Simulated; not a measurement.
# Y2Pt4, r2SCAN: a self-consistent calculation at fixed positions

Program: an electronic-structure code (development build), plane waves with its own PAW datasets. The cell matches entry 2310882 of the Crystallography Open Database, at 0.980 times its volume per atom.

## Input

Lengths are in Å, energies in eV and positions fractional. Keys for the starting density, mixing and convergence are left out.

```yaml
crystal:
  lattice:
    - [0.0, 3.769175, 3.769175]
    - [3.769175, 0.0, 3.769175]
    - [3.769175, 3.769175, 0.0]
  atoms:
    - { symbol: "Y", position: [0.0, 0.0, 0.0] }
    - { symbol: "Y", position: [0.25, 0.25, 0.25] }
    - { symbol: Pt, position: [0.625, 0.625, 0.625] }
    - { symbol: Pt, position: [0.125, 0.625, 0.625] }
    - { symbol: Pt, position: [0.625, 0.625, 0.125] }
    - { symbol: Pt, position: [0.625, 0.125, 0.625] }
kpoints:
  mp_grid: { grid: [4, 4, 4], shift: [0.0, 0.0, 0.0] }
magnetization:
  spin_polarized: false
scf:
  occupations: { method: cold, width: 0.0902 }
  lower_state_search: "off"
hamiltonian:
  pseudopotentials: { kind: paw }
  xc: r2scan
basis:
  ecutwfc: 500
```

## Result

- Free energy: -57873.6201 eV per cell, -9645.6033 eV per atom (its zero depends on the PAW datasets)
- Energy extrapolated to zero smearing: -57873.6209 eV per cell
- Valence electrons: 94
- k-points at the start of the run: 8
- Spin: not polarised

Electrons near each atom are the smooth valence density's integral over a sphere (radii in Å: Y 1.40, Pt 1.40). The spheres may overlap, only waves up to 11 Å⁻¹ are summed, and the values aren't ionic charges.

| Atom | Electrons |
|---|---|
| Y 1 | 8.91 |
| Y 2 | 8.91 |
| Pt 3 | 17.26 |
| Pt 4 | 17.26 |
| Pt 5 | 17.26 |
| Pt 6 | 17.26 |

Long-wave Fourier components of the smooth valence density, as its integral over the cell times exp(-iG·r), in electrons:

| h k l | d, Å | Re | Im |
|---|---|---|---|
| 1 1 1 | 4.352 | -12.5 | -12.5 |
| 0 0 1 | 4.352 | -12.5 | 12.5 |
| 0 1 0 | 4.352 | -12.5 | 12.5 |
| 1 0 0 | 4.352 | -12.5 | 12.5 |
| 1 2 1 | 2.665 | 8.87 | 0.00 |
| 2 1 1 | 2.665 | 8.87 | 0.00 |
| 0 1 -1 | 2.665 | 8.87 | 0.00 |
| 1 0 -1 | 2.665 | 8.87 | 0.00 |
| 1 1 2 | 2.665 | 8.87 | 0.00 |
| 1 -1 0 | 2.665 | 8.87 | 0.00 |
| 0 1 2 | 2.273 | 14.7 | 14.7 |
| 0 2 1 | 2.273 | 14.7 | 14.7 |
| 1 0 2 | 2.273 | 14.7 | 14.7 |
| 1 2 2 | 2.273 | 14.7 | -14.7 |

This state isn't known to be the ground state.
